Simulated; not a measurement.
# Co3B2Ce, r2SCAN with spin-orbit coupling: a self-consistent calculation at fixed positions

Program: an electronic-structure code (development build), plane waves with its own PAW datasets. The cell is strained, with displaced atoms. It was generated, and needn't be a real material.

## Input

Lengths are in Å, energies in eV and positions fractional. Keys for the starting density, mixing and convergence are left out.

```yaml
crystal:
  lattice:
    - [5.05879876, -0.0144516, -0.00039876]
    - [-2.54191482, 4.39820014, -0.01472363]
    - [-0.00023937, -0.01034374, 3.08078323]
  atoms:
    - { symbol: Co, position: [0.50554101, 0.99928955, 0.50836001] }
    - { symbol: Co, position: [0.49722194, 0.49745721, 0.49401401] }
    - { symbol: Co, position: [0.99842147, 0.50895485, 0.49982892] }
    - { symbol: B, position: [0.33406576, 0.66871793, 0.00702423] }
    - { symbol: B, position: [0.66595622, 0.32766718, 0.00128324] }
    - { symbol: Ce, position: [0.99704702, 0.99696638, 0.0015972] }
kpoints:
  mp_grid: { grid: [4, 4, 6], shift: [0.5, 0.5, 0.0] }
magnetization:
  noncollinear: true
  spin_orbit: true
scf:
  occupations: { method: fermi_dirac }
hamiltonian:
  pseudopotentials: { kind: paw_fr }
  xc: r2scan
basis:
  ecutwfc: 500
```

## Result

- Free energy: -22280.8893 eV per cell, -3713.4815 eV per atom (its zero depends on the PAW datasets)
- Energy extrapolated to zero smearing: -22280.8361 eV per cell
- Valence electrons: 69
- k-points at the start of the run: 48
- Spin: spinor wavefunctions, with every site's spin moment under 0.01 μB

Electrons near each atom are the smooth valence density's integral over a sphere (radii in Å: Co 1.39, B 1.15, Ce 1.40). The spheres may overlap, only waves up to 11 Å⁻¹ are summed, and the values aren't ionic charges.

| Atom | Electrons |
|---|---|
| Co 1 | 17.31 |
| Co 2 | 17.25 |
| Co 3 | 17.27 |
| B 4 | 2.90 |
| B 5 | 2.90 |
| Ce 6 | 9.42 |

Long-wave Fourier components of the smooth valence density, as its integral over the cell times exp(-iG·r), in electrons:

| h k l | d, Å | Re | Im |
|---|---|---|---|
| 1 -1 0 | 4.394 | -9.35 | -0.35 |
| 0 1 0 | 4.391 | -9.21 | 0.78 |
| 1 0 0 | 4.373 | -9.33 | 0.54 |
| 0 0 1 | 3.081 | -30.8 | 0.05 |
| 1 -2 0 | 2.540 | -6.48 | 1.96 |
| 0 1 -1 | 2.530 | 13.6 | -1.52 |
| 2 -1 0 | 2.529 | -6.42 | -1.91 |
| 1 1 0 | 2.527 | -6.42 | 1.41 |
| 1 -1 1 | 2.526 | 13.5 | -0.73 |
| 1 0 -1 | 2.523 | 13.6 | -0.07 |
| 1 -1 -1 | 2.519 | 13.5 | 1.33 |
| 1 0 1 | 2.514 | 13.4 | -0.44 |
| 0 1 1 | 2.514 | 13.6 | 0.58 |
| 2 -2 0 | 2.197 | 32.2 | 0.60 |

This state isn't known to be the ground state. An open f shell has many self-consistent states, and a run often ends in a higher one.
